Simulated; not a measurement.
# CaNiSb, LDA: a self-consistent calculation at fixed positions

Program: an electronic-structure code (development build), plane waves with its own PAW datasets. The cell is a known structure type with other elements put in, then strained and with its atoms displaced. It was generated, and needn't be a real material.

## Input

Lengths are in Å, energies in eV and positions fractional. Keys for the starting density, mixing and convergence are left out.

```yaml
crystal:
  lattice:
    - [-0.007727, 3.228482, 3.24371]
    - [3.199973, 0.001911, 3.234073]
    - [3.199362, 3.218234, 0.002521]
  atoms:
    - { symbol: Ca, position: [0.434344, 0.463911, 0.563169] }
    - { symbol: Ni, position: [0.252025, 0.227306, 0.297501] }
    - { symbol: Sb, position: [0.048399, 0.005449, 0.95767] }
kpoints:
  mp_grid: { grid: [5, 5, 5], shift: [0.0, 0.0, 0.0] }
magnetization:
  spin_polarized: false
scf:
  occupations: { method: gaussian, width: 0.0481 }
  lower_state_search: "off"
hamiltonian:
  pseudopotentials: { kind: paw }
  xc: lda
basis:
  ecutwfc: 420
```

## Result

- Free energy: -13882.8255 eV per cell, -4627.6085 eV per atom (its zero depends on the PAW datasets)
- Energy extrapolated to zero smearing: -13882.8230 eV per cell
- Valence electrons: 43
- k-points at the start of the run: 63
- Spin: not polarised

Electrons near each atom are the smooth valence density's integral over a sphere (radii in Å: Ca 1.40, Ni 1.38, Sb 1.40). The spheres may overlap, only waves up to 11 Å⁻¹ are summed, and the values aren't ionic charges.

| Atom | Electrons |
|---|---|
| Ca 1 | 8.69 |
| Ni 2 | 17.59 |
| Sb 3 | 13.24 |

Long-wave Fourier components of the smooth valence density, as its integral over the cell times exp(-iG·r), in electrons:

| h k l | d, Å | Re | Im |
|---|---|---|---|
| 1 0 0 | 3.730 | 3.69 | -20.7 |
| 1 1 1 | 3.718 | 6.51 | 12.4 |
| 0 1 0 | 3.715 | 6.09 | -16.6 |
| 0 0 1 | 3.714 | -0.45 | -8.96 |
| 1 1 0 | 3.238 | -0.34 | -1.42 |
| 1 0 1 | 3.222 | 1.96 | 4.07 |
| 0 1 1 | 3.204 | 1.08 | 3.35 |
| 2 1 1 | 2.288 | 21.1 | -2.00 |
| 1 0 -1 | 2.280 | 19.8 | 2.73 |
| 0 1 -1 | 2.280 | 20.4 | 5.45 |
| 1 -1 0 | 2.275 | 22.2 | -2.81 |
| 1 2 1 | 2.275 | 22.0 | 0.88 |
| 1 1 2 | 2.269 | 21.0 | -4.58 |
| 2 1 0 | 1.953 | 1.56 | 3.76 |

This state isn't known to be the ground state.
